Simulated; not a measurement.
# RuPu, PBE: a self-consistent calculation at fixed positions

Program: an electronic-structure code (development build), plane waves with its own PAW datasets. The cell matches entry 1522325 of the Crystallography Open Database, at 1.000 times its volume per atom.

## Input

Lengths are in Å, energies in eV and positions fractional. Keys for the starting density, mixing and convergence are left out.

```yaml
crystal:
  lattice:
    - [3.363169, 0.0, 0.0]
    - [0.0, 3.363169, 0.0]
    - [0.0, 0.0, 3.363169]
  atoms:
    - { symbol: Ru, position: [0.5, 0.5, 0.5] }
    - { symbol: Pu, position: [0.0, 0.0, 0.0] }
kpoints:
  mp_grid: { grid: [5, 5, 5], shift: [0.0, 0.0, 0.0] }
magnetization:
  spin_polarized: false
scf:
  occupations: { method: fermi_dirac }
  lower_state_search: "off"
hamiltonian:
  pseudopotentials: { kind: paw }
  xc: pbe
basis:
  ecutwfc: 420
```

## Result

- Free energy: -20949.4709 eV per cell, -10474.7355 eV per atom (its zero depends on the PAW datasets)
- Energy extrapolated to zero smearing: -20949.3147 eV per cell
- Valence electrons: 32
- k-points at the start of the run: 10
- Spin: not polarised

Electrons near each atom are the smooth valence density's integral over a sphere (radii in Å: Ru 1.40, Pu 1.40). The spheres may overlap, only waves up to 11 Å⁻¹ are summed, and the values aren't ionic charges.

| Atom | Electrons |
|---|---|
| Ru 1 | 15.22 |
| Pu 2 | 13.46 |

Long-wave Fourier components of the smooth valence density, as the integral over the cell of the density times exp(-iG·r), in electrons:

| h k l | d, Å | Re | Im |
|---|---|---|---|
| 0 0 1 | 3.363 | -2.14 | 0.00 |
| 0 1 0 | 3.363 | -2.14 | 0.00 |
| 1 0 0 | 3.363 | -2.14 | 0.00 |
| 0 1 1 | 2.378 | 12.5 | 0.00 |
| 0 1 -1 | 2.378 | 12.5 | 0.00 |
| 1 0 1 | 2.378 | 12.5 | 0.00 |
| 1 0 -1 | 2.378 | 12.5 | 0.00 |
| 1 1 0 | 2.378 | 12.5 | 0.00 |
| 1 -1 0 | 2.378 | 12.5 | 0.00 |
| 1 1 1 | 1.942 | -2.33 | 0.00 |
| 1 1 -1 | 1.942 | -2.33 | 0.00 |
| 1 -1 1 | 1.942 | -2.33 | 0.00 |
| 1 -1 -1 | 1.942 | -2.33 | 0.00 |
| 0 0 2 | 1.682 | 5.99 | 0.00 |

This state isn't known to be the ground state.
